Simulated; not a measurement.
# AmO2, PBE +U: a self-consistent calculation at fixed positions

Program: an electronic-structure code (development build), plane waves with its own PAW datasets. The cell is a known structure type with other elements put in, at an estimated volume. It was generated, and needn't be a real material.

## Input

Lengths are in Å, energies in eV and positions fractional. Keys for the starting density, mixing and convergence are left out.

```yaml
crystal:
  lattice:
    - [0.0, 2.72490533, 2.72490533]
    - [2.72490533, 0.0, 2.72490533]
    - [2.72490533, 2.72490533, 0.0]
  atoms:
    - { symbol: Am, position: [0.0, 0.0, 0.0], spin: 5.0 }
    - { symbol: O, position: [0.25, 0.25, 0.25] }
    - { symbol: O, position: [0.75, 0.75, 0.75] }
kpoints:
  mp_grid: { grid: [6, 6, 6], shift: [0.0, 0.0, 0.0] }
magnetization:
  spin_polarized: true
scf:
  occupations: { method: fermi_dirac }
hamiltonian:
  pseudopotentials: { kind: paw }
  xc: pbe
  hubbard:
    projectors: all-electron-ortho-atomic
    sites: [{ species: Am, l: f, u_eff: 3.43 }]
basis:
  ecutwfc: 420
```

## Result

- Free energy: -16752.0170 eV per cell, -5584.0057 eV per atom (its zero depends on the PAW datasets)
- Energy extrapolated to zero smearing: -16751.9889 eV per cell
- Valence electrons: 29
- k-points at the start of the run: 16
- Spin: collinear
- Total spin moment of the cell: about 5.0 μB

Electrons near each atom are the smooth valence density's integral over a sphere (radii in Å: Am 1.40, O 0.95). The spheres may overlap, only waves up to 11 Å⁻¹ are summed, and the values aren't ionic charges. The spin moments are the program's own, from other spheres that don't overlap.

| Atom | Electrons | Spin moment, μB |
|---|---|---|
| Am 1 | 14.37 | 5.11 |
| O 2 | 5.66 | -0.32 |
| O 3 | 5.66 | -0.32 |

Eigenvalues of the Hubbard occupation matrices (spin up; spin down):

- Am 1 5f: 0.20 0.88 0.88 0.88 0.98 0.98 0.98; 0.02 0.02 0.02 0.02 0.02 0.02 0.08

Long-wave Fourier components of the smooth valence density, as the integral over the cell of the density times exp(-iG·r), in electrons:

| h k l | d, Å | Re | Im |
|---|---|---|---|
| 0 1 0 | 3.146 | 9.04 | 0.00 |
| 1 0 0 | 3.146 | 9.04 | 0.00 |
| 1 1 1 | 3.146 | 9.04 | 0.00 |
| 0 0 1 | 3.146 | 9.04 | 0.00 |
| 0 1 1 | 2.725 | -0.81 | 0.00 |
| 1 0 1 | 2.725 | -0.81 | 0.00 |
| 1 1 0 | 2.725 | -0.81 | 0.00 |
| 1 2 1 | 1.927 | 9.93 | 0.00 |
| 2 1 1 | 1.927 | 9.93 | 0.00 |
| 0 1 -1 | 1.927 | 9.93 | 0.00 |
| 1 0 -1 | 1.927 | 9.93 | 0.00 |
| 1 1 2 | 1.927 | 9.93 | 0.00 |
| 1 -1 0 | 1.927 | 9.93 | 0.00 |
| 1 2 2 | 1.643 | 2.78 | 0.00 |

This state isn't known to be the ground state. An open f shell has many self-consistent states, and a run often ends in a higher one.
